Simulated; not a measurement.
# Cd2In4S8, PBE: a self-consistent calculation at fixed positions

Program: an electronic-structure code (development build), plane waves with its own PAW datasets. The cell is strained, with displaced atoms. It was generated, and needn't be a real material.

## Input

Lengths are in Å, energies in eV and positions fractional. Keys for the starting density, mixing and convergence are left out.

```yaml
crystal:
  lattice:
    - [-0.001941, 5.502887, 5.505025]
    - [5.508031, -0.004298, 5.507381]
    - [5.506532, 5.503744, -0.002798]
  atoms:
    - { symbol: Cd, position: [0.002483, 0.996592, 0.995578] }
    - { symbol: Cd, position: [0.253298, 0.245347, 0.258716] }
    - { symbol: In, position: [0.62528, 0.615696, 0.635886] }
    - { symbol: In, position: [0.127873, 0.622642, 0.629547] }
    - { symbol: In, position: [0.611982, 0.622799, 0.126057] }
    - { symbol: In, position: [0.631688, 0.122762, 0.618198] }
    - { symbol: S, position: [0.374779, 0.399103, 0.391132] }
    - { symbol: S, position: [0.413217, 0.866738, 0.862387] }
    - { symbol: S, position: [0.377872, 0.390051, 0.842126] }
    - { symbol: S, position: [0.855297, 0.414195, 0.865618] }
    - { symbol: S, position: [0.842207, 0.379673, 0.384418] }
    - { symbol: S, position: [0.853976, 0.858193, 0.858803] }
    - { symbol: S, position: [0.373841, 0.865842, 0.373558] }
    - { symbol: S, position: [0.858566, 0.851712, 0.430298] }
kpoints:
  mp_grid: { grid: [3, 3, 3], shift: [0.0, 0.0, 0.0] }
magnetization:
  spin_polarized: false
scf:
  occupations: { method: fermi_dirac }
  lower_state_search: "off"
hamiltonian:
  pseudopotentials: { kind: paw }
  xc: pbe
basis:
  ecutwfc: 420
```

## Result

- Free energy: -46124.7315 eV per cell, -3294.6237 eV per atom (its zero depends on the PAW datasets)
- Energy extrapolated to zero smearing: -46124.7301 eV per cell
- Valence electrons: 140
- k-points at the start of the run: 14
- Spin: not polarised

Electrons near each atom are the smooth valence density's integral over a sphere (radii in Å: Cd 1.40, In 1.40, S 1.32). The spheres may overlap, only waves up to 11 Å⁻¹ are summed, and the values aren't ionic charges.

| Atom | Electrons |
|---|---|
| Cd 1 | 18.57 |
| Cd 2 | 18.71 |
| In 3 | 11.39 |
| In 4 | 11.45 |
| In 5 | 11.42 |
| In 6 | 11.43 |
| S 7 | 5.37 |
| S 8 | 5.35 |
| S 9 | 5.33 |
| S 10 | 5.36 |
| S 11 | 5.31 |
| S 12 | 5.35 |
| S 13 | 5.33 |
| S 14 | 5.35 |

Long-wave Fourier components of the smooth valence density, as the integral over the cell of the density times exp(-iG·r), in electrons:

| h k l | d, Å | Re | Im |
|---|---|---|---|
| 0 1 0 | 6.362 | -0.84 | 0.88 |
| 0 0 1 | 6.360 | -1.62 | 2.13 |
| 1 0 0 | 6.359 | -1.52 | -0.10 |
| 1 1 1 | 6.356 | -0.29 | -1.96 |
| 0 1 1 | 5.508 | -1.93 | 1.15 |
| 1 1 0 | 5.508 | 0.58 | -0.19 |
| 1 0 1 | 5.505 | -2.89 | 1.61 |
| 0 1 -1 | 3.896 | 31.5 | 2.94 |
| 1 -1 0 | 3.895 | 31.3 | -0.65 |
| 1 0 -1 | 3.895 | 31.6 | -1.08 |
| 1 2 1 | 3.894 | 31.7 | 1.49 |
| 1 1 2 | 3.893 | 31.9 | -0.06 |
| 2 1 1 | 3.892 | 31.6 | 1.26 |
| 0 2 1 | 3.322 | 24.1 | 26.1 |

This state isn't known to be the ground state.
